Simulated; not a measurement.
# AgYb, a composed functional: a self-consistent calculation at fixed positions

Program: an electronic-structure code (development build), plane waves with its own PAW datasets. The cell is a known structure type with other elements put in, at an estimated volume. It was generated, and needn't be a real material.

## Input

Lengths are in Å, energies in eV and positions fractional. Keys for the starting density, mixing and convergence are left out.

```yaml
crystal:
  lattice:
    - [3.594982, 0.0, 0.0]
    - [0.0, 3.594982, 0.0]
    - [0.0, 0.0, 3.664209]
  atoms:
    - { symbol: Ag, position: [0.0, 0.0, 0.0] }
    - { symbol: Yb, position: [0.5, 0.5, 0.5] }
kpoints:
  mp_grid: { grid: [5, 5, 5], shift: [0.0, 0.0, 0.5] }
magnetization:
  spin_polarized: false
scf:
  occupations: { method: fermi_dirac }
  lower_state_search: "off"
hamiltonian:
  pseudopotentials: { kind: paw }
  xc: { exchange: { rpw86: 0.41, rpbe: 0.59 }, correlation: pbe }
basis:
  ecutwfc: 420
```

## Result

- Free energy: -21445.3914 eV per cell, -10722.6957 eV per atom (its zero depends on the PAW datasets)
- Energy extrapolated to zero smearing: -21445.3288 eV per cell
- Valence electrons: 43
- k-points at the start of the run: 18
- Spin: not polarised

Electrons near each atom are the smooth valence density's integral over a sphere (radii in Å: Ag 1.40, Yb 1.40). The spheres may overlap, only waves up to 11 Å⁻¹ are summed, and the values aren't ionic charges.

| Atom | Electrons |
|---|---|
| Ag 1 | 18.12 |
| Yb 2 | 22.02 |

Long-wave Fourier components of the smooth valence density, as its integral over the cell times exp(-iG·r), in electrons:

| h k l | d, Å | Re | Im |
|---|---|---|---|
| 0 0 1 | 3.664 | -3.88 | 0.00 |
| 0 1 0 | 3.595 | -3.86 | 0.00 |
| 1 0 0 | 3.595 | -3.86 | 0.00 |
| 0 1 1 | 2.566 | 25.9 | 0.00 |
| 0 1 -1 | 2.566 | 25.9 | 0.00 |
| 1 0 1 | 2.566 | 25.9 | 0.00 |
| 1 0 -1 | 2.566 | 25.9 | 0.00 |
| 1 1 0 | 2.542 | 25.7 | 0.00 |
| 1 -1 0 | 2.542 | 25.7 | 0.00 |
| 1 1 1 | 2.089 | -3.75 | 0.00 |
| 1 1 -1 | 2.089 | -3.75 | 0.00 |
| 1 -1 1 | 2.089 | -3.75 | 0.00 |
| 1 -1 -1 | 2.089 | -3.75 | 0.00 |
| 0 0 2 | 1.832 | 18.1 | 0.00 |

This state isn't known to be the ground state.
